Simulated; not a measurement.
# Rh4Lu2, PBE: a self-consistent calculation at fixed positions

Program: an electronic-structure code (development build), plane waves with its own PAW datasets. The cell is a known structure type with other elements put in, then strained and with its atoms displaced. It was generated, and needn't be a real material.

## Input

Lengths are in Å, energies in eV and positions fractional. Keys for the starting density, mixing and convergence are left out.

```yaml
crystal:
  lattice:
    - [0.083132, 3.751013, 3.779704]
    - [3.810222, 0.034428, 3.828408]
    - [3.785825, 3.775321, 0.058824]
  atoms:
    - { symbol: Rh, position: [0.631581, 0.605619, 0.637422] }
    - { symbol: Rh, position: [0.140427, 0.619863, 0.619318] }
    - { symbol: Rh, position: [0.630254, 0.628067, 0.134339] }
    - { symbol: Rh, position: [0.634189, 0.131544, 0.634914] }
    - { symbol: Lu, position: [0.009699, 0.999672, 0.002479] }
    - { symbol: Lu, position: [0.262287, 0.236176, 0.257975] }
kpoints:
  mp_grid: { grid: [4, 4, 4], shift: [0.0, 0.5, 0.5] }
magnetization:
  spin_polarized: false
scf:
  occupations: { method: cold, width: 0.1178 }
  lower_state_search: "off"
hamiltonian:
  pseudopotentials: { kind: paw }
  xc: pbe
basis:
  ecutwfc: 420
```

## Result

- Free energy: -55080.6613 eV per cell, -9180.1102 eV per atom (its zero depends on the PAW datasets)
- Energy extrapolated to zero smearing: -55080.6614 eV per cell
- Valence electrons: 118
- k-points at the start of the run: 32
- Spin: not polarised

Electrons near each atom are the smooth valence density's integral over a sphere (radii in Å: Rh 1.40, Lu 1.40). The spheres may overlap, only waves up to 11 Å⁻¹ are summed, and the values aren't ionic charges.

| Atom | Electrons |
|---|---|
| Rh 1 | 16.38 |
| Rh 2 | 16.41 |
| Rh 3 | 16.40 |
| Rh 4 | 16.40 |
| Lu 5 | 22.90 |
| Lu 6 | 22.91 |

Long-wave Fourier components of the smooth valence density, as the integral over the cell of the density times exp(-iG·r), in electrons:

| h k l | d, Å | Re | Im |
|---|---|---|---|
| 1 1 1 | 4.408 | -0.70 | 2.81 |
| 0 1 0 | 4.354 | 1.43 | -2.89 |
| 0 0 1 | 4.318 | 0.74 | -1.17 |
| 1 0 0 | 4.280 | 0.01 | -2.12 |
| 1 1 0 | 3.773 | 2.37 | -1.36 |
| 0 1 1 | 3.755 | 3.69 | -1.03 |
| 1 0 1 | 3.746 | -0.99 | 1.07 |
| 1 2 1 | 2.700 | 32.2 | -0.89 |
| 1 1 2 | 2.673 | 31.6 | -2.57 |
| 2 1 1 | 2.662 | 31.2 | -5.89 |
| 0 1 -1 | 2.655 | 31.3 | 3.73 |
| 1 -1 0 | 2.631 | 31.2 | -3.85 |
| 1 0 -1 | 2.624 | 31.5 | 0.26 |
| 2 2 1 | 2.296 | 24.4 | -28.0 |

This state isn't known to be the ground state.
